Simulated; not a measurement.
# Sb2, PBE: a self-consistent calculation at fixed positions

Program: an electronic-structure code (development build), plane waves with its own PAW datasets. The system is an isolated atom, molecule or cluster in a periodic box.

## Input

Lengths are in Å, energies in eV and positions fractional. Keys for the starting density, mixing and convergence are left out.

```yaml
crystal:
  lattice:
    - [7.912624, 0.0, 0.0]
    - [0.0, 7.252637, 0.0]
    - [0.0, 0.0, 10.318144]
  atoms:
    - { symbol: Sb, position: [0.189047, 0.757556, 0.674639] }
    - { symbol: Sb, position: [0.496263, 0.928453, 0.825482] }
kpoints:
  mp_grid: { grid: [1, 1, 1], shift: [0.0, 0.0, 0.0] }
magnetization:
  spin_polarized: false
scf:
  occupations: { method: fermi_dirac }
  lower_state_search: "off"
hamiltonian:
  pseudopotentials: { kind: paw }
  xc: pbe
basis:
  ecutwfc: 420
```

## Result

- Free energy: -12965.0204 eV per cell, -6482.5102 eV per atom (its zero depends on the PAW datasets)
- Energy extrapolated to zero smearing: -12964.9965 eV per cell
- Valence electrons: 30
- k-points at the start of the run: 1
- Spin: not polarised

Electrons near each atom are the smooth valence density's integral over a sphere (radii in Å: Sb 1.40). The spheres may overlap, only waves up to 11 Å⁻¹ are summed, and the values aren't ionic charges.

| Atom | Electrons |
|---|---|
| Sb 1 | 12.80 |
| Sb 2 | 12.80 |

Long-wave Fourier components of the smooth valence density, as its integral over the cell times exp(-iG·r), in electrons:

| h k l | d, Å | Re | Im |
|---|---|---|---|
| 0 0 1 | 10.318 | 0.01 | 25.2 |
| 1 0 0 | 7.913 | -8.59 | -13.1 |
| 0 1 0 | 7.253 | 12.7 | 19.2 |
| 1 0 1 | 6.279 | 3.03 | -1.99 |
| 1 0 -1 | 6.279 | -19.0 | 12.5 |
| 0 1 1 | 5.934 | -11.4 | 7.52 |
| 0 1 -1 | 5.934 | 21.2 | -14.0 |
| 1 1 0 | 5.346 | 0.75 | -1.75 |
| 1 -1 0 | 5.346 | -22.4 | -0.05 |
| 0 0 2 | 5.159 | -14.2 | 0.01 |
| 1 1 1 | 4.747 | -8.21 | -3.51 |
| 1 1 -1 | 4.747 | -11.2 | -4.79 |
| 1 -1 1 | 4.747 | 0.03 | -14.6 |
| 1 -1 -1 | 4.747 | -0.06 | 23.4 |

This state isn't known to be the ground state.
